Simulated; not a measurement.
# Cs2YBr6Na, HSE06: a self-consistent calculation at fixed positions

Program: an electronic-structure code (development build), plane waves with its own PAW datasets. The cell is a known structure type with other elements put in, at an estimated volume. It was generated, and needn't be a real material.

## Input

Lengths are in Å, energies in eV and positions fractional. Keys for the starting density, mixing and convergence are left out.

```yaml
crystal:
  lattice:
    - [0.0, 5.567804, 5.567804]
    - [5.567804, 0.0, 5.567804]
    - [5.567804, 5.567804, 0.0]
  atoms:
    - { symbol: Cs, position: [0.25, 0.25, 0.25] }
    - { symbol: Cs, position: [0.75, 0.75, 0.75] }
    - { symbol: "Y", position: [0.0, 0.0, 0.0] }
    - { symbol: Br, position: [0.7561, 0.2439, 0.2439] }
    - { symbol: Br, position: [0.2439, 0.7561, 0.2439] }
    - { symbol: Br, position: [0.2439, 0.7561, 0.7561] }
    - { symbol: Br, position: [0.7561, 0.2439, 0.7561] }
    - { symbol: Br, position: [0.2439, 0.2439, 0.7561] }
    - { symbol: Br, position: [0.7561, 0.7561, 0.2439] }
    - { symbol: Na, position: [0.5, 0.5, 0.5] }
kpoints:
  mp_grid: { grid: [2, 2, 2], shift: [0, 0, 0] }
magnetization:
  spin_polarized: false
scf:
  occupations: { method: fermi_dirac }
hamiltonian:
  pseudopotentials: { kind: paw }
  xc: hse06
basis:
  ecutwfc: 420
```

## Result

The hybrid ran on the mesh above. Its free energy and density were then corrected to a 3×3×3 mesh, by adding the change that a PBE run showed between the two meshes.

- Free energy: -33418.8939 eV per cell, -3341.8894 eV per atom (its zero depends on the PAW datasets)
- Valence electrons: 80
- k-points at the start of the run: 3
- Spin: not polarised

Electrons near each atom are the smooth valence density's integral over a sphere (radii in Å: Cs 1.40, Y 1.40, Br 1.40, Na 1.40). The spheres may overlap, only waves up to 11 Å⁻¹ are summed, and the values aren't ionic charges.

| Atom | Electrons |
|---|---|
| Cs 1 | 6.68 |
| Cs 2 | 6.68 |
| Y 3 | 8.85 |
| Br 4 | 6.17 |
| Br 5 | 6.17 |
| Br 6 | 6.17 |
| Br 7 | 6.17 |
| Br 8 | 6.17 |
| Br 9 | 6.17 |
| Na 10 | 8.29 |

Long-wave Fourier components of the smooth valence density, as its integral over the cell times exp(-iG·r), in electrons:

| h k l | d, Å | Re | Im |
|---|---|---|---|
| 0 0 1 | 6.429 | 2.07 | 0.00 |
| 0 1 0 | 6.429 | 2.07 | 0.00 |
| 1 0 0 | 6.429 | 2.07 | 0.00 |
| 1 1 1 | 6.429 | 2.07 | 0.00 |
| 0 1 1 | 5.568 | 14.8 | 0.00 |
| 1 0 1 | 5.568 | 14.8 | 0.00 |
| 1 1 0 | 5.568 | 14.8 | 0.00 |
| 0 1 -1 | 3.937 | 14.6 | 0.00 |
| 1 0 -1 | 3.937 | 14.6 | 0.00 |
| 1 1 2 | 3.937 | 14.6 | 0.00 |
| 1 2 1 | 3.937 | 14.6 | 0.00 |
| 1 -1 0 | 3.937 | 14.6 | 0.00 |
| 2 1 1 | 3.937 | 14.6 | 0.00 |
| 1 1 -1 | 3.357 | -1.38 | 0.00 |

This state isn't known to be the ground state.
